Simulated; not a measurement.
# S8In4Mn2, PBE: a self-consistent calculation at fixed positions

Program: an electronic-structure code (development build), plane waves with its own PAW datasets. The cell is a crystal's, with a point defect. It was generated, and needn't be a real material.

## Input

Lengths are in Å, energies in eV and positions fractional. Keys for the starting density, mixing and convergence are left out.

```yaml
crystal:
  lattice:
    - [-0.026013, 5.404183, 5.462586]
    - [5.365924, -0.029318, 5.46589]
    - [5.337513, 5.379077, -0.000907]
  atoms:
    - { symbol: S, position: [0.626823, 0.617242, 0.623782] }
    - { symbol: In, position: [0.114276, 0.64572, 0.630672] }
    - { symbol: In, position: [0.63576, 0.633395, 0.107882] }
    - { symbol: In, position: [0.625508, 0.134522, 0.610666] }
    - { symbol: S, position: [0.387237, 0.370868, 0.393991] }
    - { symbol: In, position: [0.372696, 0.860466, 0.889103] }
    - { symbol: S, position: [0.373732, 0.360213, 0.854355] }
    - { symbol: S, position: [0.857231, 0.395157, 0.872401] }
    - { symbol: S, position: [0.854377, 0.364199, 0.397144] }
    - { symbol: S, position: [0.848508, 0.866583, 0.893562] }
    - { symbol: S, position: [0.402886, 0.841057, 0.37483] }
    - { symbol: S, position: [0.890649, 0.876102, 0.37859] }
    - { symbol: Mn, position: [0.01769, 0.00827, 0.9973], spin: 4.5 }
    - { symbol: Mn, position: [0.246709, 0.266583, 0.239801], spin: 4.5 }
kpoints:
  mp_grid: { grid: [3, 3, 3], shift: [0.5, 0.0, 0.5] }
magnetization:
  spin_polarized: true
scf:
  occupations: { method: fermi_dirac }
hamiltonian:
  pseudopotentials: { kind: paw }
  xc: pbe
total_charge: 1
basis:
  ecutwfc: 420
```

## Result

- Free energy: -37413.3896 eV per cell, -2672.3850 eV per atom (its zero depends on the PAW datasets)
- Energy extrapolated to zero smearing: -37413.3037 eV per cell
- Valence electrons: 129
- k-points at the start of the run: 14
- Spin: collinear
- Total spin moment of the cell: about 8.0 μB

Electrons near each atom are the smooth valence density's integral over a sphere (radii in Å: S 1.32, In 1.40, Mn 1.40). The spheres may overlap, only waves up to 11 Å⁻¹ are summed, and the values aren't ionic charges. The spin moments are the program's own, from other spheres that don't overlap.

| Atom | Electrons | Spin moment, μB |
|---|---|---|
| S 1 | 4.94 | -0.18 |
| In 2 | 11.33 | 0.02 |
| In 3 | 11.54 | -0.01 |
| In 4 | 11.50 | 0.01 |
| S 5 | 5.30 | 0.03 |
| In 6 | 11.68 | -0.01 |
| S 7 | 5.25 | -0.03 |
| S 8 | 5.22 | -0.01 |
| S 9 | 5.24 | -0.12 |
| S 10 | 5.31 | 0.01 |
| S 11 | 5.20 | 0.04 |
| S 12 | 5.22 | -0.05 |
| Mn 13 | 14.29 | 3.46 |
| Mn 14 | 13.88 | 4.04 |

Long-wave Fourier components of the smooth valence density, as its integral over the cell times exp(-iG·r), in electrons:

| h k l | d, Å | Re | Im |
|---|---|---|---|
| 0 1 0 | 6.272 | 4.51 | 3.62 |
| 1 0 0 | 6.267 | -2.72 | -5.10 |
| 0 0 1 | 6.228 | 7.38 | 3.17 |
| 1 1 1 | 6.227 | -5.27 | -14.6 |
| 1 1 0 | 5.465 | 1.53 | -0.89 |
| 1 0 1 | 5.406 | 0.31 | -2.29 |
| 0 1 1 | 5.364 | 0.08 | 12.4 |
| 0 1 -1 | 3.845 | 23.0 | 2.70 |
| 2 1 1 | 3.842 | 22.9 | -4.39 |
| 1 2 1 | 3.829 | 33.5 | -4.76 |
| 1 0 -1 | 3.827 | 12.3 | -2.56 |
| 1 -1 0 | 3.827 | 12.9 | -1.50 |
| 1 1 2 | 3.789 | 34.1 | -2.56 |
| 1 2 0 | 3.291 | 25.9 | 13.4 |

This state isn't known to be the ground state.
